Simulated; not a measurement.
# SrBi3, PBE: a self-consistent calculation at fixed positions

Program: an electronic-structure code (development build), plane waves with its own PAW datasets. The cell is a known structure type with other elements put in, then strained and with its atoms displaced. It was generated, and needn't be a real material.

## Input

Lengths are in Å, energies in eV and positions fractional. Keys for the starting density, mixing and convergence are left out.

```yaml
crystal:
  lattice:
    - [5.014967, 0.037178, 0.033724]
    - [0.037178, 5.036041, 0.079956]
    - [0.034124, 0.080906, 5.186692]
  atoms:
    - { symbol: Sr, position: [0.938493, 0.954205, 0.937055] }
    - { symbol: Bi, position: [0.475022, 0.487321, 0.983149] }
    - { symbol: Bi, position: [0.044543, 0.467596, 0.400299] }
    - { symbol: Bi, position: [0.535053, 0.033385, 0.423057] }
kpoints:
  mp_grid: { grid: [4, 4, 4], shift: [0.5, 0.0, 0.5] }
magnetization:
  spin_polarized: false
scf:
  occupations: { method: fermi_dirac }
  lower_state_search: "off"
hamiltonian:
  pseudopotentials: { kind: paw }
  xc: pbe
basis:
  ecutwfc: 420
```

## Result

- Free energy: -40735.0542 eV per cell, -10183.7635 eV per atom (its zero depends on the PAW datasets)
- Energy extrapolated to zero smearing: -40735.0065 eV per cell
- Valence electrons: 55
- k-points at the start of the run: 32
- Spin: not polarised

Electrons near each atom are the smooth valence density's integral over a sphere (radii in Å: Sr 1.40, Bi 1.40). The spheres may overlap, only waves up to 11 Å⁻¹ are summed, and the values aren't ionic charges.

| Atom | Electrons |
|---|---|
| Sr 1 | 8.06 |
| Bi 2 | 12.85 |
| Bi 3 | 12.83 |
| Bi 4 | 12.83 |

Long-wave Fourier components of the smooth valence density, as its integral over the cell times exp(-iG·r), in electrons:

| h k l | d, Å | Re | Im |
|---|---|---|---|
| 0 0 1 | 5.184 | -1.54 | -8.34 |
| 0 1 0 | 5.034 | -4.74 | -3.65 |
| 1 0 0 | 5.014 | -5.06 | 0.24 |
| 0 1 1 | 3.669 | -7.71 | 6.24 |
| 1 0 1 | 3.628 | -4.94 | 0.73 |
| 1 0 -1 | 3.581 | -2.52 | 0.85 |
| 1 1 0 | 3.579 | -4.45 | 10.3 |
| 0 1 -1 | 3.556 | -2.56 | 1.82 |
| 1 -1 0 | 3.527 | -2.82 | 5.65 |
| 1 1 1 | 2.989 | 24.0 | 11.2 |
| 1 -1 -1 | 2.934 | 22.1 | -12.0 |
| 1 1 -1 | 2.903 | 22.2 | -8.69 |
| 1 -1 1 | 2.899 | 25.6 | 8.01 |
| 0 0 2 | 2.592 | 14.9 | 15.7 |

This state isn't known to be the ground state.
